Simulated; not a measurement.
# ZrBaFe2O4S, PBE: a self-consistent calculation at fixed positions

Program: an electronic-structure code (development build), plane waves with its own PAW datasets. The cell is a crystal's, with a point defect. It was generated, and needn't be a real material.

## Input

Lengths are in Å, energies in eV and positions fractional. Keys for the starting density, mixing and convergence are left out.

```yaml
crystal:
  lattice:
    - [4.01225, 0.03424, 0.001474]
    - [0.034116, 3.982617, 0.026563]
    - [0.002834, 0.05126, 7.555999]
  atoms:
    - { symbol: Zr, position: [0.948019, 0.005189, 0.503105] }
    - { symbol: Ba, position: [0.93675, 0.012002, 0.029307] }
    - { symbol: Fe, position: [0.445844, 0.478047, 0.292616] }
    - { symbol: Fe, position: [0.521698, 0.492277, 0.755024] }
    - { symbol: O, position: [0.539531, 0.496069, 0.982491] }
    - { symbol: S, position: [0.492191, 0.982927, 0.311746] }
    - { symbol: O, position: [0.479709, 0.002289, 0.667551] }
    - { symbol: O, position: [0.933152, 0.545595, 0.315804] }
    - { symbol: O, position: [0.946284, 0.556841, 0.674767] }
kpoints:
  mp_grid: { grid: [5, 5, 3], shift: [0.5, 0.5, 0.0] }
magnetization:
  spin_polarized: false
scf:
  occupations: { method: gaussian, width: 0.0153 }
  lower_state_search: "off"
hamiltonian:
  pseudopotentials: { kind: paw }
  xc: pbe
basis:
  ecutwfc: 420
```

## Result

- Free energy: -22268.1327 eV per cell, -2474.2370 eV per atom (its zero depends on the PAW datasets)
- Energy extrapolated to zero smearing: -22268.1317 eV per cell
- Valence electrons: 84
- k-points at the start of the run: 38
- Spin: not polarised

Electrons near each atom are the smooth valence density's integral over a sphere (radii in Å: Zr 1.40, Ba 1.40, Fe 1.40, O 0.95, S 1.32). The spheres may overlap, only waves up to 11 Å⁻¹ are summed, and the values aren't ionic charges.

| Atom | Electrons |
|---|---|
| Zr 1 | 10.05 |
| Ba 2 | 7.47 |
| Fe 3 | 16.59 |
| Fe 4 | 16.52 |
| O 5 | 5.69 |
| S 6 | 6.26 |
| O 7 | 5.61 |
| O 8 | 5.64 |
| O 9 | 5.66 |

Long-wave Fourier components of the smooth valence density, as its integral over the cell times exp(-iG·r), in electrons:

| h k l | d, Å | Re | Im |
|---|---|---|---|
| 0 0 1 | 7.556 | -9.92 | -0.25 |
| 1 0 0 | 4.012 | -17.5 | 6.16 |
| 0 1 0 | 3.982 | -18.9 | 0.39 |
| 0 0 2 | 3.778 | -18.3 | 4.21 |
| 1 0 1 | 3.544 | -9.44 | -2.41 |
| 1 0 -1 | 3.542 | 0.08 | 3.81 |
| 0 1 1 | 3.542 | -5.25 | -1.59 |
| 0 1 -1 | 3.503 | -3.26 | -0.89 |
| 1 1 0 | 2.851 | 18.0 | 4.52 |
| 1 -1 0 | 2.802 | 20.2 | -3.71 |
| 0 1 2 | 2.759 | 26.0 | -10.6 |
| 1 0 2 | 2.751 | 23.2 | -2.64 |
| 1 0 -2 | 2.749 | 20.4 | 10.2 |
| 0 1 -2 | 2.722 | 24.0 | 9.56 |

This state isn't known to be the ground state.
